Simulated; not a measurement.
# Re6, PBE: a self-consistent calculation at fixed positions

Program: an electronic-structure code (development build), plane waves with its own PAW datasets. The cell is a slab in vacuum. It was generated, and needn't be a real material.

## Input

Lengths are in Å, energies in eV and positions fractional. Keys for the starting density, mixing and convergence are left out.

```yaml
crystal:
  lattice:
    - [2.68661, 0.0, 0.0]
    - [-0.687366, -2.596987, 0.0]
    - [0.0, 0.0, 27.2869885]
  atoms:
    - { symbol: Re, position: [0.167038, 0.758979, 0.31150378] }
    - { symbol: Re, position: [0.606296, 0.427244, 0.38926358] }
    - { symbol: Re, position: [0.021479, 0.99932, 0.46396955] }
    - { symbol: Re, position: [0.405921, 0.592721, 0.53652432] }
    - { symbol: Re, position: [0.826607, 0.188322, 0.61261564] }
    - { symbol: Re, position: [0.218865, 0.766491, 0.68849622] }
kpoints:
  mp_grid: { grid: [7, 7, 1], shift: [0.0, 0.0, 0.0] }
magnetization:
  spin_polarized: false
scf:
  occupations: { method: fermi_dirac }
  lower_state_search: "off"
hamiltonian:
  pseudopotentials: { kind: paw }
  xc: pbe
efield:
  axis: 3
  dipole_correction: true
basis:
  ecutwfc: 420
```

## Result

- Free energy: -65203.4827 eV per cell, -10867.2471 eV per atom (its zero depends on the PAW datasets)
- Energy extrapolated to zero smearing: -65203.3865 eV per cell
- Valence electrons: 90
- k-points at the start of the run: 25
- Spin: not polarised

Electrons near each atom are the smooth valence density's integral over a sphere (radii in Å: Re 1.40). The spheres may overlap, only waves up to 11 Å⁻¹ are summed, and the values aren't ionic charges.

| Atom | Electrons |
|---|---|
| Re 1 | 13.68 |
| Re 2 | 14.05 |
| Re 3 | 14.20 |
| Re 4 | 14.17 |
| Re 5 | 14.05 |
| Re 6 | 13.72 |

Long-wave Fourier components of the smooth valence density, as its integral over the cell times exp(-iG·r), in electrons:

| h k l | d, Å | Re | Im |
|---|---|---|---|
| 0 0 1 | 27.287 | -62.9 | 0.18 |
| 0 0 2 | 13.643 | 10.1 | -0.14 |
| 0 0 3 | 9.096 | 18.1 | -0.15 |
| 0 0 4 | 6.822 | -8.11 | 0.49 |
| 0 0 5 | 5.457 | -10.3 | -0.60 |
| 0 0 6 | 4.548 | 9.18 | 0.34 |
| 0 0 7 | 3.898 | 5.01 | 0.17 |
| 0 0 8 | 3.411 | -8.76 | -0.64 |
| 0 0 9 | 3.032 | -3.15 | 0.77 |
| 0 0 10 | 2.729 | 12.3 | -0.49 |
| 1 0 0 | 2.597 | 3.63 | -6.95 |
| 0 1 0 | 2.597 | -1.40 | 7.94 |
| 1 0 1 | 2.586 | -1.03 | 2.34 |
| 1 0 -1 | 2.586 | -1.31 | 0.68 |

This state isn't known to be the ground state.
